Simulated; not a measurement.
# Ti2Y2S4, r2SCAN +U: a self-consistent calculation at fixed positions

Program: an electronic-structure code (development build), plane waves with its own PAW datasets. The cell is a known structure type with other elements put in, at an estimated volume. It was generated, and needn't be a real material.

## Input

Lengths are in Å, energies in eV and positions fractional. Keys for the starting density, mixing and convergence are left out.

```yaml
crystal:
  lattice:
    - [0.0, 6.19780129, 0.0]
    - [-3.57830517, 4.13186383, 7.07615126]
    - [0.0, 4.13186383, 7.07615126]
  atoms:
    - { symbol: Ti, position: [0.0, 0.0, 0.0] }
    - { symbol: Ti, position: [0.5, 0.5, 0.5] }
    - { symbol: "Y", position: [0.0, 0.0, 0.5] }
    - { symbol: "Y", position: [0.5, 0.5, 0.0] }
    - { symbol: S, position: [0.452, 0.0, 0.822] }
    - { symbol: S, position: [0.952, 0.5, 0.322] }
    - { symbol: S, position: [0.048, 0.5, 0.678] }
    - { symbol: S, position: [0.548, 0.0, 0.178] }
kpoints:
  mp_grid: { grid: [4, 5, 6], shift: [0.5, 0.5, 0.5] }
magnetization:
  spin_polarized: true
scf:
  occupations: { method: methfessel_paxton, width: 0.0608 }
hamiltonian:
  pseudopotentials: { kind: paw }
  xc: r2scan
  hubbard:
    projectors: all-electron-ortho-atomic
    sites: [{ species: Ti, l: d, u_eff: 4.49 }]
basis:
  ecutwfc: 500
```

## Result

- Free energy: -16357.5105 eV per cell, -2044.6888 eV per atom (its zero depends on the PAW datasets)
- Energy extrapolated to zero smearing: -16357.5105 eV per cell
- Valence electrons: 70
- k-points at the start of the run: 60 (the crystal's symmetry wasn't imposed)
- Spin: collinear
- Total spin moment of the cell: about 2.0 μB

Electrons near each atom are the smooth valence density's integral over a sphere (radii in Å: Ti 1.40, Y 1.40, S 1.32). The spheres may overlap, only waves up to 11 Å⁻¹ are summed, and the values aren't ionic charges. The spin moments are the program's own, from other spheres that don't overlap.

| Atom | Electrons | Spin moment, μB |
|---|---|---|
| Ti 1 | 11.19 | 1.38 |
| Ti 2 | 11.19 | 1.38 |
| Y 3 | 8.75 | -0.36 |
| Y 4 | 8.75 | -0.36 |
| S 5 | 5.59 | -0.03 |
| S 6 | 5.59 | -0.03 |
| S 7 | 5.59 | -0.03 |
| S 8 | 5.59 | -0.03 |

Long-wave Fourier components of the smooth valence density, as its integral over the cell times exp(-iG·r), in electrons:

| h k l | d, Å | Re | Im |
|---|---|---|---|
| 0 1 1 | 7.076 | 12.2 | 0.00 |
| 0 2 2 | 3.538 | 20.3 | 0.00 |
| 1 0 1 | 3.066 | 2.71 | 0.00 |
| 1 2 1 | 3.066 | 2.77 | 0.00 |
| 2 1 1 | 3.066 | 2.71 | 0.00 |
| 1 1 0 | 2.975 | 14.8 | 0.00 |
| 1 -1 0 | 2.975 | 14.6 | 0.00 |
| 2 2 2 | 2.975 | 14.7 | 0.00 |
| 1 3 2 | 2.676 | 29.4 | 0.00 |
| 1 1 2 | 2.676 | 29.5 | 0.00 |
| 2 0 0 | 2.676 | 29.5 | 0.00 |
| 1 0 -1 | 2.503 | -0.53 | 0.00 |
| 1 -2 -1 | 2.503 | -0.77 | 0.00 |
| 2 3 3 | 2.503 | -0.77 | 0.00 |

This state isn't known to be the ground state.
